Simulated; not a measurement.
# F, PBE: a self-consistent calculation at fixed positions

Program: an electronic-structure code (development build), plane waves with its own PAW datasets. The system is an isolated atom, molecule or cluster in a periodic box.

## Input

Lengths are in Å, energies in eV and positions fractional. Keys for the starting density, mixing and convergence are left out.

```yaml
crystal:
  lattice:
    - [9.439786, 0.0, 0.0]
    - [0.0, 6.071332, 0.0]
    - [0.0, 0.0, 5.686565]
  atoms:
    - { symbol: F, position: [0.887207, 0.16417, 0.629226] }
kpoints:
  mp_grid: { grid: [1, 1, 1], shift: [0.0, 0.0, 0.0] }
magnetization:
  spin_polarized: false
scf:
  occupations: { method: fermi_dirac }
  lower_state_search: "off"
hamiltonian:
  pseudopotentials: { kind: paw }
  xc: pbe
basis:
  ecutwfc: 420
```

## Result

- Free energy: -804.0249 eV per cell, -804.0249 eV per atom (its zero depends on the PAW datasets)
- Energy extrapolated to zero smearing: -803.8897 eV per cell
- Valence electrons: 7
- k-points at the start of the run: 1
- Spin: not polarised

Electrons near each atom are the smooth valence density's integral over a sphere (radii in Å: F 0.96). The spheres may overlap, only waves up to 11 Å⁻¹ are summed, and the values aren't ionic charges.

| Atom | Electrons |
|---|---|
| F 1 | 6.24 |

Long-wave Fourier components of the smooth valence density, as its integral over the cell times exp(-iG·r), in electrons:

| h k l | d, Å | Re | Im |
|---|---|---|---|
| 1 0 0 | 9.440 | 5.15 | 4.41 |
| 0 1 0 | 6.071 | 3.34 | -5.58 |
| 0 0 1 | 5.687 | -4.42 | 4.67 |
| 1 1 0 | 5.106 | 5.98 | -2.00 |
| 1 -1 0 | 5.106 | -1.06 | 6.22 |
| 1 0 1 | 4.871 | -6.21 | 0.64 |
| 1 0 -1 | 4.871 | -0.31 | -6.23 |
| 2 0 0 | 4.720 | 0.95 | 6.12 |
| 0 1 1 | 4.150 | 1.61 | 5.77 |
| 0 1 -1 | 4.150 | -5.85 | 1.30 |
| 1 1 1 | 3.799 | -2.46 | 5.27 |
| 1 1 -1 | 3.799 | -5.14 | -2.73 |
| 1 -1 1 | 3.799 | -3.49 | -4.66 |
| 1 -1 -1 | 3.799 | 4.84 | -3.24 |

This state isn't known to be the ground state.
